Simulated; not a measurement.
# Pt6Bi2Ag2, PBE: a self-consistent calculation at fixed positions

Program: an electronic-structure code (development build), plane waves with its own PAW datasets. The cell is a known structure type with other elements put in, at an estimated volume. It was generated, and needn't be a real material.

## Input

Lengths are in Å, energies in eV and positions fractional. Keys for the starting density, mixing and convergence are left out.

```yaml
crystal:
  lattice:
    - [6.237639, 0.0, 0.0]
    - [-3.118819, 5.401954, 0.0]
    - [0.0, -3.601299, 5.940928]
  atoms:
    - { symbol: Pt, position: [0.5375, 0.479, 0.7815] }
    - { symbol: Pt, position: [0.3025, 0.84, 0.7815] }
    - { symbol: Pt, position: [0.9415, 0.244, 0.7815] }
    - { symbol: Pt, position: [0.4625, 0.521, 0.2185] }
    - { symbol: Pt, position: [0.6975, 0.16, 0.2185] }
    - { symbol: Pt, position: [0.0585, 0.756, 0.2185] }
    - { symbol: Bi, position: [0.3404, 0.6808, 0.0212] }
    - { symbol: Bi, position: [0.6596, 0.3192, 0.9788] }
    - { symbol: Ag, position: [0.1312, 0.2624, 0.3936] }
    - { symbol: Ag, position: [0.8688, 0.7376, 0.6064] }
kpoints:
  mp_grid: { grid: [4, 4, 3], shift: [0.0, 0.0, 0.5] }
magnetization:
  spin_polarized: false
scf:
  occupations: { method: fermi_dirac }
  lower_state_search: "off"
hamiltonian:
  pseudopotentials: { kind: paw }
  xc: pbe
basis:
  ecutwfc: 420
```

## Result

- Free energy: -115096.5827 eV per cell, -11509.6583 eV per atom (its zero depends on the PAW datasets)
- Energy extrapolated to zero smearing: -115096.5172 eV per cell
- Valence electrons: 176
- k-points at the start of the run: 26
- Spin: not polarised

Electrons near each atom are the smooth valence density's integral over a sphere (radii in Å: Pt 1.40, Bi 1.40, Ag 1.40). The spheres may overlap, only waves up to 11 Å⁻¹ are summed, and the values aren't ionic charges.

| Atom | Electrons |
|---|---|
| Pt 1 | 17.33 |
| Pt 2 | 17.33 |
| Pt 3 | 17.33 |
| Pt 4 | 17.33 |
| Pt 5 | 17.33 |
| Pt 6 | 17.33 |
| Bi 7 | 14.26 |
| Bi 8 | 14.26 |
| Ag 9 | 18.14 |
| Ag 10 | 18.14 |

Long-wave Fourier components of the smooth valence density, as its integral over the cell times exp(-iG·r), in electrons:

| h k l | d, Å | Re | Im |
|---|---|---|---|
| 0 0 1 | 5.941 | 16.5 | 0.00 |
| 1 0 0 | 5.170 | -1.29 | 0.00 |
| 0 1 -1 | 5.170 | -1.29 | 0.00 |
| 1 -1 0 | 5.170 | -1.29 | 0.00 |
| 1 0 -1 | 4.620 | -23.7 | 0.00 |
| 1 -1 1 | 4.620 | -23.7 | 0.00 |
| 0 1 0 | 4.620 | -23.7 | 0.00 |
| 0 1 -2 | 3.437 | -32.0 | 0.00 |
| 1 0 1 | 3.437 | -32.0 | 0.00 |
| 1 -1 -1 | 3.437 | -32.0 | 0.00 |
| 1 1 -1 | 3.119 | 11.4 | 0.00 |
| 1 -2 1 | 3.119 | 11.3 | 0.00 |
| 2 -1 0 | 3.119 | 11.3 | 0.00 |
| 0 1 1 | 2.975 | -14.3 | 0.00 |

This state isn't known to be the ground state.
